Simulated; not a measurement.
# F12Ti2Ag2, PBE +U: a self-consistent calculation at fixed positions

Program: an electronic-structure code (development build), plane waves with its own PAW datasets. The cell matches entry 1509334 of the Crystallography Open Database, at 0.999 times its volume per atom.

## Input

Lengths are in Å, energies in eV and positions fractional. Keys for the starting density, mixing and convergence are left out.

```yaml
crystal:
  lattice:
    - [2.6989594, 4.53551462, 0.0]
    - [-2.58525313, 1.53937337, 4.81600142]
    - [5.03272713, -2.99614125, 4.81600142]
  atoms:
    - { symbol: F, position: [0.14815, 0.29155, 0.43205] }
    - { symbol: F, position: [0.64815, 0.79155, 0.93205] }
    - { symbol: F, position: [0.35185, 0.20845, 0.06795] }
    - { symbol: F, position: [0.85185, 0.70845, 0.56795] }
    - { symbol: Ti, position: [0.0, 0.0, 0.5], spin: 1.0 }
    - { symbol: Ti, position: [0.5, 0.5, 0.0], spin: -1.0 }
    - { symbol: F, position: [0.20915, 0.66835, 0.05935] }
    - { symbol: F, position: [0.70915, 0.16835, 0.55935] }
    - { symbol: F, position: [0.29085, 0.83165, 0.44065] }
    - { symbol: F, position: [0.79085, 0.33165, 0.94065] }
    - { symbol: F, position: [0.12805, 0.99775, 0.73515] }
    - { symbol: F, position: [0.62805, 0.49775, 0.23515] }
    - { symbol: F, position: [0.37195, 0.50225, 0.76485] }
    - { symbol: F, position: [0.87195, 0.00225, 0.26485] }
    - { symbol: Ag, position: [0.0, 0.0, 0.0] }
    - { symbol: Ag, position: [0.5, 0.5, 0.5] }
kpoints:
  mp_grid: { grid: [4, 3, 3], shift: [0.0, 0.0, 0.0] }
magnetization:
  spin_polarized: true
scf:
  occupations: { method: fermi_dirac, width: 0.0518 }
hamiltonian:
  pseudopotentials: { kind: paw }
  xc: pbe
  hubbard:
    projectors: all-electron-ortho-atomic
    sites: [{ species: Ti, l: d, u_eff: 3.21 }]
basis:
  ecutwfc: 420
```

## Result

- Free energy: -29882.5185 eV per cell, -1867.6574 eV per atom (its zero depends on the PAW datasets)
- Energy extrapolated to zero smearing: -29882.4979 eV per cell
- Valence electrons: 146
- k-points at the start of the run: 19
- Spin: collinear
- Total spin moment of the cell: about -2.0 μB

Electrons near each atom are the smooth valence density's integral over a sphere (radii in Å: F 0.96, Ti 1.40, Ag 1.40). The spheres may overlap, only waves up to 11 Å⁻¹ are summed, and the values aren't ionic charges. The spin moments are the program's own, from other spheres that don't overlap.

| Atom | Electrons | Spin moment, μB |
|---|---|---|
| F 1 | 6.73 | -0.02 |
| F 2 | 6.73 | -0.02 |
| F 3 | 6.73 | -0.02 |
| F 4 | 6.73 | -0.02 |
| Ti 5 | 12.24 | 0.00 |
| Ti 6 | 12.24 | 0.00 |
| F 7 | 6.71 | -0.07 |
| F 8 | 6.71 | -0.07 |
| F 9 | 6.71 | -0.07 |
| F 10 | 6.71 | -0.07 |
| F 11 | 6.72 | -0.09 |
| F 12 | 6.72 | -0.09 |
| F 13 | 6.72 | -0.09 |
| F 14 | 6.72 | -0.09 |
| Ag 15 | 17.84 | -0.58 |
| Ag 16 | 17.84 | -0.58 |

Long-wave Fourier components of the smooth valence density, as the integral over the cell of the density times exp(-iG·r), in electrons:

| h k l | d, Å | Re | Im |
|---|---|---|---|
| 0 1 1 | 4.816 | 2.48 | 0.00 |
| 1 0 -1 | 4.320 | 2.61 | 0.00 |
| 1 0 1 | 4.319 | 4.17 | 0.00 |
| 0 1 -1 | 4.251 | 7.30 | 0.00 |
| 1 1 0 | 3.851 | 57.0 | 0.00 |
| 1 -1 0 | 3.850 | 53.3 | 0.00 |
| 0 0 2 | 3.760 | 54.5 | 0.00 |
| 1 -1 -2 | 2.818 | 28.5 | 0.00 |
| 1 1 2 | 2.817 | 34.0 | 0.00 |
| 0 2 0 | 2.816 | 29.0 | 0.00 |
| 2 0 0 | 2.639 | 11.2 | 0.00 |
| 1 1 -2 | 2.579 | 6.98 | 0.00 |
| 1 -1 2 | 2.578 | 4.39 | 0.00 |
| 1 2 1 | 2.443 | 16.3 | 0.00 |

This state isn't known to be the ground state.
